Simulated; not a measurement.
# H2Nb2O6, a composed functional: a self-consistent calculation at fixed positions

Program: an electronic-structure code (development build), plane waves with its own PAW datasets. The cell is a known structure type with other elements put in, then strained and with its atoms displaced. It was generated, and needn't be a real material.

## Input

Lengths are in Å, energies in eV and positions fractional. Keys for the starting density, mixing and convergence are left out.

```yaml
crystal:
  lattice:
    - [-2.281776, 3.439478, 2.502492]
    - [4.749986, 0.145282, -0.018897]
    - [2.487162, 3.520935, -2.412525]
  atoms:
    - { symbol: H, position: [0.261944, 0.008928, 0.238322] }
    - { symbol: H, position: [0.74901, 0.007607, 0.745526] }
    - { symbol: Nb, position: [0.50355, 0.498998, 0.499422] }
    - { symbol: Nb, position: [0.010431, 0.502225, 0.996815] }
    - { symbol: O, position: [0.721184, 0.471197, 0.77848] }
    - { symbol: O, position: [0.281302, 0.529423, 0.218196] }
    - { symbol: O, position: [0.233207, 0.486997, 0.742538] }
    - { symbol: O, position: [0.773544, 0.005202, 0.265857] }
    - { symbol: O, position: [0.777499, 0.511165, 0.266133] }
    - { symbol: O, position: [0.223086, 0.989925, 0.731083] }
kpoints:
  mp_grid: { grid: [5, 5, 5], shift: [0.0, 0.5, 0.5] }
magnetization:
  spin_polarized: false
scf:
  occupations: { method: cold, width: 0.1955 }
  lower_state_search: "off"
hamiltonian:
  pseudopotentials: { kind: paw }
  xc:
    exchange: { pbe: { weight: 1.0, kappa: 0.562, mu: 0.2036 } }
    correlation: lyp
basis:
  ecutwfc: 420
```

## Result

- Free energy: -12477.5499 eV per cell, -1247.7550 eV per atom (its zero depends on the PAW datasets)
- Energy extrapolated to zero smearing: -12477.5461 eV per cell
- Valence electrons: 64
- k-points at the start of the run: 63
- Spin: not polarised

Electrons near each atom are the smooth valence density's integral over a sphere (radii in Å: H 0.66, Nb 1.40, O 0.95). The spheres may overlap, only waves up to 11 Å⁻¹ are summed, and the values aren't ionic charges.

| Atom | Electrons |
|---|---|
| H 1 | 0.37 |
| H 2 | 0.37 |
| Nb 3 | 15.43 |
| Nb 4 | 15.81 |
| O 5 | 6.07 |
| O 6 | 6.11 |
| O 7 | 6.18 |
| O 8 | 6.17 |
| O 9 | 6.13 |
| O 10 | 6.19 |

Long-wave Fourier components of the smooth valence density, as its integral over the cell times exp(-iG·r), in electrons:

| h k l | d, Å | Re | Im |
|---|---|---|---|
| 1 0 0 | 4.052 | 1.05 | -0.39 |
| 0 1 1 | 4.032 | -0.12 | -0.04 |
| 0 0 1 | 3.953 | 0.11 | 0.17 |
| 1 -1 0 | 3.812 | 0.49 | 0.21 |
| 1 0 1 | 3.474 | 23.5 | -0.94 |
| 1 -1 -1 | 3.422 | -23.6 | 0.94 |
| 0 1 0 | 3.391 | -23.6 | 0.11 |
| 1 1 1 | 2.505 | -3.88 | 1.12 |
| 0 1 2 | 2.469 | -3.67 | -0.74 |
| 1 0 -1 | 2.447 | 2.97 | -0.77 |
| 2 -1 0 | 2.408 | -3.41 | 0.20 |
| 1 -2 -1 | 2.372 | 3.28 | -0.23 |
| 1 -1 1 | 2.356 | -3.44 | 0.80 |
| 1 1 2 | 2.133 | -0.37 | -0.20 |

This state isn't known to be the ground state.
